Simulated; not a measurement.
# Ni4Pr2, r2SCAN: a self-consistent calculation at fixed positions

Program: an electronic-structure code (development build), plane waves with its own PAW datasets. The cell matches entry 1521762 of the Crystallography Open Database, at 0.980 times its volume per atom.

## Input

Lengths are in Å, energies in eV and positions fractional. Keys for the starting density, mixing and convergence are left out.

```yaml
crystal:
  lattice:
    - [0.0, 3.61100448, 3.61100448]
    - [3.61100448, 0.0, 3.61100448]
    - [3.61100448, 3.61100448, 0.0]
  atoms:
    - { symbol: Ni, position: [0.625, 0.625, 0.625], spin: 2.0 }
    - { symbol: Ni, position: [0.125, 0.625, 0.625], spin: 2.0 }
    - { symbol: Ni, position: [0.625, 0.625, 0.125], spin: 2.0 }
    - { symbol: Ni, position: [0.625, 0.125, 0.625], spin: 2.0 }
    - { symbol: Pr, position: [0.0, 0.0, 0.0], spin: 2.0 }
    - { symbol: Pr, position: [0.25, 0.25, 0.25], spin: 2.0 }
kpoints:
  mp_grid: { grid: [4, 4, 4], shift: [0.0, 0.0, 0.0] }
magnetization:
  spin_polarized: true
scf:
  occupations: { method: fermi_dirac, width: 0.0428 }
hamiltonian:
  pseudopotentials: { kind: paw }
  xc: r2scan
basis:
  ecutwfc: 500
```

## Result

- Free energy: -37280.3662 eV per cell, -6213.3944 eV per atom (its zero depends on the PAW datasets)
- Energy extrapolated to zero smearing: -37280.3532 eV per cell
- Valence electrons: 98
- k-points at the start of the run: 36 (the crystal's symmetry wasn't imposed)
- Spin: collinear
- Total spin moment of the cell: about 4.3 μB

Electrons near each atom are the smooth valence density's integral over a sphere (radii in Å: Ni 1.38, Pr 1.40). The spheres may overlap, only waves up to 11 Å⁻¹ are summed, and the values aren't ionic charges. The spin moments are the program's own, from other spheres that don't overlap.

| Atom | Electrons | Spin moment, μB |
|---|---|---|
| Ni 1 | 17.77 | -0.13 |
| Ni 2 | 17.77 | -0.09 |
| Ni 3 | 17.77 | -0.13 |
| Ni 4 | 17.77 | -0.13 |
| Pr 5 | 10.64 | 2.13 |
| Pr 6 | 10.64 | 2.13 |

Long-wave Fourier components of the smooth valence density, as its integral over the cell times exp(-iG·r), in electrons:

| h k l | d, Å | Re | Im |
|---|---|---|---|
| 0 0 1 | 4.170 | -13.8 | 13.8 |
| 0 1 0 | 4.170 | -13.8 | 13.8 |
| 1 0 0 | 4.170 | -13.8 | 13.8 |
| 1 1 1 | 4.170 | -13.8 | -13.8 |
| 0 1 -1 | 2.553 | 8.57 | 0.00 |
| 1 0 -1 | 2.553 | 8.58 | 0.00 |
| 1 1 2 | 2.553 | 8.59 | 0.00 |
| 1 2 1 | 2.553 | 8.59 | 0.00 |
| 1 -1 0 | 2.553 | 8.58 | 0.00 |
| 2 1 1 | 2.553 | 8.59 | 0.01 |
| 0 1 2 | 2.178 | 18.9 | 18.9 |
| 0 2 1 | 2.178 | 18.9 | 18.9 |
| 1 0 2 | 2.178 | 18.9 | 18.9 |
| 1 1 -1 | 2.178 | 18.9 | -18.9 |

This state isn't known to be the ground state. An open f shell has many self-consistent states, and a run often ends in a higher one.
